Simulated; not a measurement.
# Br4S4Sb4, r2SCAN with spin-orbit coupling: a self-consistent calculation at fixed positions

Program: an electronic-structure code (development build), plane waves with its own PAW datasets. The cell is strained, with displaced atoms. It was generated, and needn't be a real material.

## Input

Lengths are in Å, energies in eV and positions fractional. Keys for the starting density, mixing and convergence are left out.

```yaml
crystal:
  lattice:
    - [7.998458, 0.036082, 0.001425]
    - [0.042797, 9.578134, -0.033486]
    - [0.000686, -0.013581, 3.88558]
  atoms:
    - { symbol: Br, position: [0.502322, 0.849377, 0.259261] }
    - { symbol: Br, position: [0.450903, 0.180252, 0.789652] }
    - { symbol: Br, position: [0.004687, 0.66811, 0.303814] }
    - { symbol: Br, position: [0.986717, 0.311857, 0.710212] }
    - { symbol: S, position: [0.83629, 0.037493, 0.225203] }
    - { symbol: S, position: [0.171002, 0.956568, 0.820612] }
    - { symbol: S, position: [0.372516, 0.454908, 0.25344] }
    - { symbol: S, position: [0.657961, 0.548628, 0.701145] }
    - { symbol: Sb, position: [0.14364, 0.132674, 0.265718] }
    - { symbol: Sb, position: [0.903216, 0.877285, 0.697032] }
    - { symbol: Sb, position: [0.639053, 0.364782, 0.326409] }
    - { symbol: Sb, position: [0.384101, 0.643994, 0.805288] }
kpoints:
  mp_grid: { grid: [3, 2, 5], shift: [0.5, 0.0, 0.5] }
magnetization:
  noncollinear: true
  spin_orbit: true
scf:
  occupations: { method: fermi_dirac }
hamiltonian:
  pseudopotentials: { kind: paw_fr }
  xc: r2scan
basis:
  ecutwfc: 500
```

## Result

- Free energy: -40736.4233 eV per cell, -3394.7019 eV per atom (its zero depends on the PAW datasets)
- Energy extrapolated to zero smearing: -40736.4227 eV per cell
- Valence electrons: 112
- k-points at the start of the run: 16
- Spin: spinor wavefunctions, with every site's spin moment under 0.01 μB

Electrons near each atom are the smooth valence density's integral over a sphere (radii in Å: Br 1.40, S 1.32, Sb 1.40). The spheres may overlap, only waves up to 11 Å⁻¹ are summed, and the values aren't ionic charges.

| Atom | Electrons |
|---|---|
| Br 1 | 6.07 |
| Br 2 | 6.09 |
| Br 3 | 6.12 |
| Br 4 | 6.11 |
| S 5 | 5.39 |
| S 6 | 5.52 |
| S 7 | 5.48 |
| S 8 | 5.52 |
| Sb 9 | 12.94 |
| Sb 10 | 13.15 |
| Sb 11 | 13.14 |
| Sb 12 | 12.96 |

Long-wave Fourier components of the smooth valence density, as the integral over the cell of the density times exp(-iG·r), in electrons:

| h k l | d, Å | Re | Im |
|---|---|---|---|
| 0 1 0 | 9.578 | 2.54 | -0.72 |
| 1 0 0 | 7.998 | -0.33 | -2.42 |
| 1 1 0 | 6.166 | 24.4 | -3.68 |
| 1 -1 0 | 6.112 | 23.6 | -4.35 |
| 0 2 0 | 4.789 | -1.15 | 0.55 |
| 1 2 0 | 4.125 | -24.2 | 3.91 |
| 1 -2 0 | 4.093 | 24.9 | 1.31 |
| 2 0 0 | 3.999 | 11.3 | 3.10 |
| 0 0 1 | 3.885 | -6.41 | -0.43 |
| 2 1 0 | 3.702 | -23.4 | 7.28 |
| 2 -1 0 | 3.679 | 22.7 | -4.76 |
| 0 1 -1 | 3.609 | 20.8 | 3.56 |
| 0 1 1 | 3.592 | -16.5 | 3.05 |
| 1 0 1 | 3.495 | -2.98 | -7.62 |

This state isn't known to be the ground state.
